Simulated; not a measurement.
# HoBa2OsO6, PBE: a self-consistent calculation at fixed positions

Program: an electronic-structure code (development build), plane waves with its own PAW datasets. The cell is a known structure type with other elements put in, at an estimated volume. It was generated, and needn't be a real material.

## Input

Lengths are in Å, energies in eV and positions fractional. Keys for the starting density, mixing and convergence are left out.

```yaml
crystal:
  lattice:
    - [0.0, 4.17955374, 4.17955374]
    - [4.17955374, 0.0, 4.17955374]
    - [4.17955374, 4.17955374, 0.0]
  atoms:
    - { symbol: Ho, position: [0.5, 0.5, 0.5] }
    - { symbol: Ba, position: [0.25, 0.25, 0.25] }
    - { symbol: Ba, position: [0.75, 0.75, 0.75] }
    - { symbol: Os, position: [0.0, 0.0, 0.0] }
    - { symbol: O, position: [0.767, 0.233, 0.233] }
    - { symbol: O, position: [0.233, 0.767, 0.233] }
    - { symbol: O, position: [0.233, 0.767, 0.767] }
    - { symbol: O, position: [0.767, 0.233, 0.767] }
    - { symbol: O, position: [0.233, 0.233, 0.767] }
    - { symbol: O, position: [0.767, 0.767, 0.233] }
kpoints:
  mp_grid: { grid: [4, 4, 4], shift: [0.0, 0.0, 0.0] }
magnetization:
  spin_polarized: true
scf:
  occupations: { method: fermi_dirac }
hamiltonian:
  pseudopotentials: { kind: paw }
  xc: pbe
total_charge: 1
basis:
  ecutwfc: 420
```

## Result

- Free energy: -38029.3441 eV per cell, -3802.9344 eV per atom (its zero depends on the PAW datasets)
- Energy extrapolated to zero smearing: -38029.2603 eV per cell
- Valence electrons: 92
- k-points at the start of the run: 8
- Spin: collinear
- Total spin moment of the cell: about 2.5 μB

Electrons near each atom are the smooth valence density's integral over a sphere (radii in Å: Ho 1.40, Ba 1.40, Os 1.40, O 0.95). The spheres may overlap, only waves up to 11 Å⁻¹ are summed, and the values aren't ionic charges. The spin moments are the program's own, from other spheres that don't overlap.

| Atom | Electrons | Spin moment, μB |
|---|---|---|
| Ho 1 | 19.04 | 3.85 |
| Ba 2 | 7.32 | -0.01 |
| Ba 3 | 7.32 | -0.01 |
| Os 4 | 15.50 | -0.63 |
| O 5 | 5.68 | -0.04 |
| O 6 | 5.68 | -0.04 |
| O 7 | 5.68 | -0.04 |
| O 8 | 5.68 | -0.04 |
| O 9 | 5.68 | -0.04 |
| O 10 | 5.68 | -0.04 |

Long-wave Fourier components of the smooth valence density, as its integral over the cell times exp(-iG·r), in electrons:

| h k l | d, Å | Re | Im |
|---|---|---|---|
| 0 0 1 | 4.826 | -1.33 | 0.00 |
| 0 1 0 | 4.826 | -1.33 | 0.00 |
| 1 0 0 | 4.826 | -1.33 | 0.00 |
| 1 1 1 | 4.826 | -1.33 | 0.00 |
| 0 1 1 | 4.180 | 27.3 | 0.00 |
| 1 0 1 | 4.180 | 27.3 | 0.00 |
| 1 1 0 | 4.180 | 27.3 | 0.00 |
| 0 1 -1 | 2.955 | 20.1 | 0.00 |
| 1 0 -1 | 2.955 | 20.1 | 0.00 |
| 1 1 2 | 2.955 | 20.1 | 0.00 |
| 1 2 1 | 2.955 | 20.1 | 0.00 |
| 1 -1 0 | 2.955 | 20.1 | 0.00 |
| 2 1 1 | 2.955 | 20.1 | 0.00 |
| 0 1 2 | 2.520 | -5.36 | 0.00 |

This state isn't known to be the ground state. An open f shell has many self-consistent states, and a run often ends in a higher one.
